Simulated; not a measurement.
# RuSr2H6, a composed functional: a self-consistent calculation at fixed positions

Program: an electronic-structure code (development build), plane waves with its own PAW datasets. The cell is strained, with displaced atoms. It was generated, and needn't be a real material.

## Input

Lengths are in Å, energies in eV and positions fractional. Keys for the starting density, mixing and convergence are left out.

```yaml
crystal:
  lattice:
    - [0.020167, 3.830053, 3.805701]
    - [3.793726, 0.038999, 3.786868]
    - [3.814221, 3.831715, 0.018505]
  atoms:
    - { symbol: Ru, position: [0.01301, 0.989205, 0.985504] }
    - { symbol: Sr, position: [0.271789, 0.25272, 0.230993] }
    - { symbol: Sr, position: [0.738446, 0.748384, 0.753179] }
    - { symbol: H, position: [0.773659, 0.218433, 0.239686] }
    - { symbol: H, position: [0.218662, 0.803011, 0.213892] }
    - { symbol: H, position: [0.224378, 0.788787, 0.767123] }
    - { symbol: H, position: [0.78094, 0.209082, 0.786742] }
    - { symbol: H, position: [0.241004, 0.244229, 0.74506] }
    - { symbol: H, position: [0.767017, 0.786281, 0.21947] }
kpoints:
  mp_grid: { grid: [4, 4, 4], shift: [0.5, 0.5, 0.0] }
magnetization:
  spin_polarized: false
scf:
  occupations: { method: fermi_dirac }
  lower_state_search: "off"
hamiltonian:
  pseudopotentials: { kind: paw }
  xc:
    exchange: { pbe: { weight: 1.0, kappa: 1.028, mu: 0.2747 } }
    correlation: pbe
total_charge: 1
basis:
  ecutwfc: 420
```

## Result

- Free energy: -13190.6581 eV per cell, -1465.6287 eV per atom (its zero depends on the PAW datasets)
- Energy extrapolated to zero smearing: -13190.5306 eV per cell
- Valence electrons: 41
- k-points at the start of the run: 32
- Spin: not polarised

Electrons near each atom are the smooth valence density's integral over a sphere (radii in Å: Ru 1.40, Sr 1.40, H 0.66). The spheres may overlap, only waves up to 11 Å⁻¹ are summed, and the values aren't ionic charges.

| Atom | Electrons |
|---|---|
| Ru 1 | 15.50 |
| Sr 2 | 7.97 |
| Sr 3 | 7.97 |
| H 4 | 0.66 |
| H 5 | 0.72 |
| H 6 | 0.75 |
| H 7 | 0.73 |
| H 8 | 0.66 |
| H 9 | 0.70 |

Long-wave Fourier components of the smooth valence density, as its integral over the cell times exp(-iG·r), in electrons:

| h k l | d, Å | Re | Im |
|---|---|---|---|
| 1 1 1 | 4.415 | 13.8 | 0.92 |
| 0 0 1 | 4.386 | 14.0 | 1.18 |
| 1 0 0 | 4.384 | 11.8 | -0.97 |
| 0 1 0 | 4.355 | 13.3 | 0.76 |
| 1 0 1 | 3.811 | 1.56 | 0.03 |
| 0 1 1 | 3.794 | 1.38 | 1.33 |
| 1 1 0 | 3.787 | 1.55 | 0.38 |
| 1 1 2 | 2.703 | 15.4 | 2.25 |
| 2 1 1 | 2.700 | 15.4 | -0.12 |
| 1 0 -1 | 2.680 | 15.0 | -1.98 |
| 1 2 1 | 2.680 | 15.3 | 1.45 |
| 1 -1 0 | 2.674 | 15.3 | -1.50 |
| 0 1 -1 | 2.673 | 15.4 | -0.31 |
| 2 1 2 | 2.309 | 6.09 | 0.66 |

This state isn't known to be the ground state.
